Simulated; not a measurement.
# HgAs2O6, r2SCAN: a self-consistent calculation at fixed positions

Program: an electronic-structure code (development build), plane waves with its own PAW datasets. The cell is strained, with displaced atoms. It was generated, and needn't be a real material.

## Input

Lengths are in Å, energies in eV and positions fractional. Keys for the starting density, mixing and convergence are left out.

```yaml
crystal:
  lattice:
    - [4.740848, -0.002021, 0.094962]
    - [-2.372174, 4.159416, 0.015772]
    - [0.097607, 0.075072, 4.851151]
  atoms:
    - { symbol: Hg, position: [0.966029, 0.987473, 0.992352] }
    - { symbol: As, position: [0.32119, 0.655974, 0.516548] }
    - { symbol: As, position: [0.67641, 0.354079, 0.50093] }
    - { symbol: O, position: [0.389677, 0.006355, 0.29331] }
    - { symbol: O, position: [0.979757, 0.364341, 0.289267] }
    - { symbol: O, position: [0.634015, 0.61168, 0.309216] }
    - { symbol: O, position: [0.998435, 0.64061, 0.698677] }
    - { symbol: O, position: [0.633247, 0.006688, 0.698094] }
    - { symbol: O, position: [0.388453, 0.39299, 0.695502] }
kpoints:
  mp_grid: { grid: [5, 4, 4], shift: [0.0, 0.0, 0.0] }
magnetization:
  spin_polarized: false
scf:
  occupations: { method: fermi_dirac }
  lower_state_search: "off"
hamiltonian:
  pseudopotentials: { kind: paw }
  xc: r2scan
basis:
  ecutwfc: 500
```

## Result

- Free energy: -26961.1771 eV per cell, -2995.6863 eV per atom (its zero depends on the PAW datasets)
- Energy extrapolated to zero smearing: -26961.1771 eV per cell
- Valence electrons: 86
- k-points at the start of the run: 42
- Spin: not polarised

Electrons near each atom are the smooth valence density's integral over a sphere (radii in Å: Hg 1.40, As 1.40, O 0.95). The spheres may overlap, only waves up to 11 Å⁻¹ are summed, and the values aren't ionic charges.

| Atom | Electrons |
|---|---|
| Hg 1 | 18.48 |
| As 2 | 16.71 |
| As 3 | 17.62 |
| O 4 | 5.79 |
| O 5 | 5.88 |
| O 6 | 6.02 |
| O 7 | 5.97 |
| O 8 | 5.86 |
| O 9 | 6.03 |

Long-wave Fourier components of the smooth valence density, as the integral over the cell of the density times exp(-iG·r), in electrons:

| h k l | d, Å | Re | Im |
|---|---|---|---|
| 0 0 1 | 4.846 | -18.1 | 1.86 |
| 0 1 0 | 4.157 | -2.47 | 1.41 |
| 1 -1 0 | 4.120 | -0.10 | 0.66 |
| 1 0 0 | 4.113 | 0.22 | 4.92 |
| 1 0 1 | 3.216 | 24.6 | 2.18 |
| 0 1 1 | 3.204 | 24.2 | 0.41 |
| 1 -1 1 | 3.170 | 21.5 | 3.54 |
| 1 -1 -1 | 3.109 | 24.0 | 1.48 |
| 0 1 -1 | 3.108 | 27.9 | 0.40 |
| 1 0 -1 | 3.061 | 21.5 | 1.88 |
| 0 0 2 | 2.423 | 8.66 | -1.47 |
| 1 -2 0 | 2.394 | 14.1 | 1.90 |
| 1 1 0 | 2.390 | 17.0 | 2.80 |
| 2 -1 0 | 2.369 | 15.9 | 3.89 |

This state isn't known to be the ground state.
